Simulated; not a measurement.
# Ga2Mn2S4, r2SCAN +U: a self-consistent calculation at fixed positions

Program: an electronic-structure code (development build), plane waves with its own PAW datasets. The cell is a known structure type with other elements put in, then strained and with its atoms displaced. It was generated, and needn't be a real material.

## Input

Lengths are in Å, energies in eV and positions fractional. Keys for the starting density, mixing and convergence are left out.

```yaml
crystal:
  lattice:
    - [3.155698, 5.18395, -0.000809]
    - [3.149092, -5.179934, 0.007539]
    - [1.953456, 0.004962, -4.609651]
  atoms:
    - { symbol: Ga, position: [0.007004, 0.021535, 0.734558], spin: 0.0 }
    - { symbol: Ga, position: [0.04607, 0.021209, 0.232763], spin: 0.0 }
    - { symbol: Mn, position: [0.354942, 0.63976, 0.745646], spin: 4.5 }
    - { symbol: Mn, position: [0.639324, 0.340822, 0.247701], spin: -4.5 }
    - { symbol: S, position: [0.292939, 0.10087, 0.859551], spin: 0.0 }
    - { symbol: S, position: [0.923742, 0.711662, 0.595421], spin: 0.0 }
    - { symbol: S, position: [0.719342, 0.93411, 0.09884], spin: 0.0 }
    - { symbol: S, position: [0.099313, 0.293922, 0.385446], spin: 0.0 }
kpoints:
  mp_grid: { grid: [4, 4, 4], shift: [0.0, 0.5, 0.5] }
magnetization:
  spin_polarized: true
scf:
  occupations: { method: fermi_dirac, width: 0.0856 }
hamiltonian:
  pseudopotentials: { kind: paw }
  xc: r2scan
  hubbard: { projectors: atomic, sites: [{ species: Mn, l: d, u_eff: 3.42 }] }
basis:
  ecutwfc: 500
```

## Result

- Free energy: -19004.6303 eV per cell, -2375.5788 eV per atom (its zero depends on the PAW datasets)
- Energy extrapolated to zero smearing: -19004.6235 eV per cell
- Valence electrons: 80
- k-points at the start of the run: 32
- Spin: collinear
- Total spin moment of the cell: about 0.0 μB

Electrons near each atom are the smooth valence density's integral over a sphere (radii in Å: Ga 1.40, Mn 1.40, S 1.32). The spheres may overlap, only waves up to 11 Å⁻¹ are summed, and the values aren't ionic charges. The spin moments are the program's own, from other spheres that don't overlap.

| Atom | Electrons | Spin moment, μB |
|---|---|---|
| Ga 1 | 14.39 | 0.00 |
| Ga 2 | 14.13 | -0.01 |
| Mn 3 | 13.52 | 5.14 |
| Mn 4 | 13.54 | -5.07 |
| S 5 | 6.19 | 0.00 |
| S 6 | 5.85 | 0.00 |
| S 7 | 5.80 | -0.01 |
| S 8 | 6.17 | 0.00 |

Long-wave Fourier components of the smooth valence density, as its integral over the cell times exp(-iG·r), in electrons:

| h k l | d, Å | Re | Im |
|---|---|---|---|
| 1 -1 0 | 5.182 | 20.9 | -0.38 |
| 1 0 0 | 5.068 | 11.5 | -4.41 |
| 0 1 0 | 5.065 | 12.6 | -4.69 |
| 0 0 1 | 4.612 | -0.58 | 0.42 |
| 1 0 1 | 4.195 | 12.2 | 1.37 |
| 0 1 1 | 4.189 | -14.2 | -1.54 |
| 1 -1 1 | 3.448 | -15.5 | 1.47 |
| 1 -1 -1 | 3.442 | 15.4 | -0.88 |
| 1 1 1 | 3.050 | -0.47 | 0.46 |
| 2 -1 0 | 2.970 | 34.4 | -4.62 |
| 1 -2 0 | 2.968 | 35.1 | 0.78 |
| 0 1 -1 | 2.949 | 22.2 | -0.09 |
| 1 0 -1 | 2.948 | -19.7 | 0.41 |
| 1 1 0 | 2.904 | 30.0 | -2.87 |

This state isn't known to be the ground state.
